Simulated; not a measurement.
# O10Li10Na2Br, r2SCAN: a self-consistent calculation at fixed positions

Program: an electronic-structure code (development build), plane waves with its own PAW datasets. The cell is a crystal's, with a point defect. It was generated, and needn't be a real material.

## Input

Lengths are in Å, energies in eV and positions fractional. Keys for the starting density, mixing and convergence are left out.

```yaml
crystal:
  lattice:
    - [4.973036, 6.178564, -0.027171]
    - [4.959401, -2.048604, 0.003933]
    - [1.978825, 0.024255, -5.58764]
  atoms:
    - { symbol: O, position: [0.254718, 0.767048, 0.913653] }
    - { symbol: O, position: [0.766794, 0.245157, 0.929442] }
    - { symbol: O, position: [0.424597, 0.238884, 0.307465] }
    - { symbol: O, position: [0.893005, 0.761148, 0.346504] }
    - { symbol: Li, position: [0.136936, 0.420189, 0.322364] }
    - { symbol: Li, position: [0.619762, 0.942547, 0.351402] }
    - { symbol: Na, position: [0.993504, 0.992866, 0.984371] }
    - { symbol: Na, position: [0.501007, 0.475973, 0.020613] }
    - { symbol: Li, position: [0.366652, 0.094395, 0.638978] }
    - { symbol: Li, position: [0.881367, 0.551315, 0.665021] }
    - { symbol: O, position: [0.062464, 0.246772, 0.663587] }
    - { symbol: O, position: [0.557939, 0.7092, 0.654884] }
    - { symbol: Li, position: [0.489388, 0.497819, 0.445674] }
    - { symbol: Li, position: [0.013442, 0.994683, 0.438382] }
    - { symbol: Li, position: [0.338248, 0.020875, 0.133051] }
    - { symbol: Li, position: [0.849106, 0.467902, 0.155819] }
    - { symbol: O, position: [0.4051, 0.281821, 0.795595] }
    - { symbol: O, position: [0.939035, 0.767444, 0.815242] }
    - { symbol: O, position: [0.05737, 0.190087, 0.165862] }
    - { symbol: O, position: [0.565649, 0.715116, 0.150049] }
    - { symbol: Li, position: [0.158445, 0.446423, 0.85814] }
    - { symbol: Li, position: [0.676863, 0.95068, 0.837103] }
    - { symbol: Br, position: [0.769558, 0.215258, 0.545321] }
kpoints:
  mp_grid: { grid: [3, 4, 3], shift: [0.5, 0.5, 0.0] }
magnetization:
  spin_polarized: false
scf:
  occupations: { method: fermi_dirac }
  lower_state_search: "off"
hamiltonian:
  pseudopotentials: { kind: paw }
  xc: r2scan
basis:
  ecutwfc: 500
```

## Result

- Free energy: -13500.3305 eV per cell, -586.9709 eV per atom (its zero depends on the PAW datasets)
- Energy extrapolated to zero smearing: -13499.9441 eV per cell
- Valence electrons: 115
- k-points at the start of the run: 18
- Spin: not polarised

Electrons near each atom are the smooth valence density's integral over a sphere (radii in Å: O 0.95, Li 1.40, Na 1.40, Br 1.40). The spheres may overlap, only waves up to 11 Å⁻¹ are summed, and the values aren't ionic charges.

| Atom | Electrons |
|---|---|
| O 1 | 5.35 |
| O 2 | 5.44 |
| O 3 | 5.61 |
| O 4 | 5.49 |
| Li 5 | 3.11 |
| Li 6 | 3.66 |
| Na 7 | 9.66 |
| Na 8 | 9.47 |
| Li 9 | 4.18 |
| Li 10 | 4.18 |
| O 11 | 5.49 |
| O 12 | 5.40 |
| Li 13 | 3.60 |
| Li 14 | 4.50 |
| Li 15 | 3.09 |
| Li 16 | 3.31 |
| O 17 | 5.54 |
| O 18 | 5.53 |
| O 19 | 5.66 |
| O 20 | 5.56 |
| Li 21 | 3.42 |
| Li 22 | 3.63 |
| Br 23 | 6.13 |

Long-wave Fourier components of the smooth valence density, as its integral over the cell times exp(-iG·r), in electrons:

| h k l | d, Å | Re | Im |
|---|---|---|---|
| 1 0 0 | 7.533 | 1.54 | 5.63 |
| 0 0 1 | 5.586 | 15.4 | 5.42 |
| 0 1 0 | 4.968 | 1.70 | -7.37 |
| 1 0 1 | 4.826 | 0.84 | -1.54 |
| 1 1 0 | 4.677 | 7.81 | -1.32 |
| 1 1 1 | 4.379 | 15.2 | 2.72 |
| 0 1 1 | 4.316 | -0.27 | 2.25 |
| 1 0 -1 | 4.211 | 0.02 | -7.56 |
| 2 0 0 | 3.766 | 25.7 | 6.36 |
| 1 -1 0 | 3.765 | 22.3 | 1.20 |
| 2 1 1 | 3.412 | -1.97 | -1.91 |
| 2 1 0 | 3.407 | 0.89 | 3.17 |
| 2 0 1 | 3.350 | 1.55 | -6.75 |
| 1 -1 -1 | 3.325 | 5.15 | 5.42 |

This state isn't known to be the ground state.
